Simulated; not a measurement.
# Se2Ge2Lu2, r2SCAN: a self-consistent calculation at fixed positions

Program: an electronic-structure code (development build), plane waves with its own PAW datasets. The cell is a known structure type with other elements put in, then strained and with its atoms displaced. It was generated, and needn't be a real material.

## Input

Lengths are in Å, energies in eV and positions fractional. Keys for the starting density, mixing and convergence are left out.

```yaml
crystal:
  lattice:
    - [3.829615, 0.007752, -0.000363]
    - [0.007752, 3.845537, -0.014858]
    - [-0.000808, -0.033017, 8.567216]
  atoms:
    - { symbol: Se, position: [0.906356, 0.44, 0.591885] }
    - { symbol: Se, position: [0.501972, 0.962777, 0.347947] }
    - { symbol: Ge, position: [0.858987, 0.009558, 0.019986] }
    - { symbol: Ge, position: [0.396293, 0.550771, 0.027042] }
    - { symbol: Lu, position: [0.874729, 0.527265, 0.238071] }
    - { symbol: Lu, position: [0.535357, 0.88528, 0.708531] }
kpoints:
  mp_grid: { grid: [5, 5, 2], shift: [0.0, 0.0, 0.5] }
magnetization:
  spin_polarized: false
scf:
  occupations: { method: fermi_dirac, width: 0.0251 }
  lower_state_search: "off"
hamiltonian:
  pseudopotentials: { kind: paw }
  xc: r2scan
basis:
  ecutwfc: 500
```

## Result

- Free energy: -49053.8023 eV per cell, -8175.6337 eV per atom (its zero depends on the PAW datasets)
- Energy extrapolated to zero smearing: -49053.7997 eV per cell
- Valence electrons: 110
- k-points at the start of the run: 25
- Spin: not polarised

Electrons near each atom are the smooth valence density's integral over a sphere (radii in Å: Se 1.40, Ge 1.40, Lu 1.40). The spheres may overlap, only waves up to 11 Å⁻¹ are summed, and the values aren't ionic charges.

| Atom | Electrons |
|---|---|
| Se 1 | 15.29 |
| Se 2 | 15.32 |
| Ge 3 | 13.14 |
| Ge 4 | 13.16 |
| Lu 5 | 23.33 |
| Lu 6 | 22.93 |

Long-wave Fourier components of the smooth valence density, as its integral over the cell times exp(-iG·r), in electrons:

| h k l | d, Å | Re | Im |
|---|---|---|---|
| 0 0 1 | 8.567 | 0.45 | -8.79 |
| 0 0 2 | 4.284 | -14.8 | -19.4 |
| 0 1 0 | 3.845 | -3.62 | 17.3 |
| 1 0 0 | 3.830 | -9.03 | 27.1 |
| 0 1 -1 | 3.518 | 1.67 | -14.8 |
| 0 1 1 | 3.498 | -5.36 | 18.4 |
| 1 0 -1 | 3.496 | -3.00 | 10.9 |
| 1 0 1 | 3.496 | 8.26 | -18.7 |
| 0 1 -2 | 2.873 | -2.16 | -28.3 |
| 0 0 3 | 2.856 | 36.7 | 4.00 |
| 1 0 -2 | 2.855 | -0.57 | -0.20 |
| 1 0 2 | 2.855 | 17.1 | -21.7 |
| 0 1 2 | 2.851 | -0.43 | 3.16 |
| 1 1 0 | 2.719 | -28.4 | -18.1 |

This state isn't known to be the ground state.
